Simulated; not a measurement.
# SrSnHGa, PBEsol with spin-orbit coupling: a self-consistent calculation at fixed positions

Program: an electronic-structure code (development build), plane waves with its own PAW datasets. The cell is strained, with displaced atoms. It was generated, and needn't be a real material.

## Input

Lengths are in Å, energies in eV and positions fractional. Keys for the starting density, mixing and convergence are left out.

```yaml
crystal:
  lattice:
    - [4.608337, 0.140629, 0.028486]
    - [-2.18238, 3.814724, -0.176568]
    - [0.032986, -0.217052, 5.43317]
  atoms:
    - { symbol: Sr, position: [0.001643, 0.972088, 0.987347] }
    - { symbol: Sn, position: [0.354117, 0.655323, 0.47348] }
    - { symbol: H, position: [0.670531, 0.340795, 0.932558] }
    - { symbol: Ga, position: [0.682934, 0.344955, 0.593463] }
kpoints:
  mp_grid: { grid: [5, 5, 4], shift: [0.0, 0.5, 0.5] }
magnetization:
  noncollinear: true
  spin_orbit: true
scf:
  occupations: { method: fermi_dirac }
hamiltonian:
  pseudopotentials: { kind: paw_fr }
  xc: pbesol
basis:
  ecutwfc: 420
```

## Result

- Free energy: -13205.2581 eV per cell, -3301.3145 eV per atom (its zero depends on the PAW datasets)
- Energy extrapolated to zero smearing: -13205.2564 eV per cell
- Valence electrons: 38
- k-points at the start of the run: 50
- Spin: spinor wavefunctions, with every site's spin moment under 0.01 μB

Electrons near each atom are the smooth valence density's integral over a sphere (radii in Å: Sr 1.40, Sn 1.40, H 0.66, Ga 1.40). The spheres may overlap, only waves up to 11 Å⁻¹ are summed, and the values aren't ionic charges.

| Atom | Electrons |
|---|---|
| Sr 1 | 7.98 |
| Sn 2 | 12.34 |
| H 3 | 0.62 |
| Ga 4 | 12.07 |

Long-wave Fourier components of the smooth valence density, as its integral over the cell times exp(-iG·r), in electrons:

| h k l | d, Å | Re | Im |
|---|---|---|---|
| 0 0 1 | 5.419 | -12.7 | 5.35 |
| 1 0 0 | 4.069 | -4.76 | 2.11 |
| 0 1 0 | 3.870 | -6.00 | 0.07 |
| 1 -1 0 | 3.851 | -3.13 | -1.14 |
| 1 0 -1 | 3.300 | 19.6 | 1.20 |
| 0 1 -1 | 3.279 | 8.14 | 1.55 |
| 1 -1 1 | 3.223 | 17.6 | -4.97 |
| 1 0 1 | 3.209 | 6.79 | -0.82 |
| 1 -1 -1 | 3.061 | 4.88 | -0.71 |
| 0 1 1 | 3.034 | 18.4 | -2.01 |
| 0 0 2 | 2.709 | 14.7 | -4.37 |
| 1 1 0 | 2.313 | 17.4 | -1.24 |
| 0 1 -2 | 2.311 | 5.24 | -0.51 |
| 2 -1 0 | 2.301 | 17.0 | -3.63 |

This state isn't known to be the ground state.
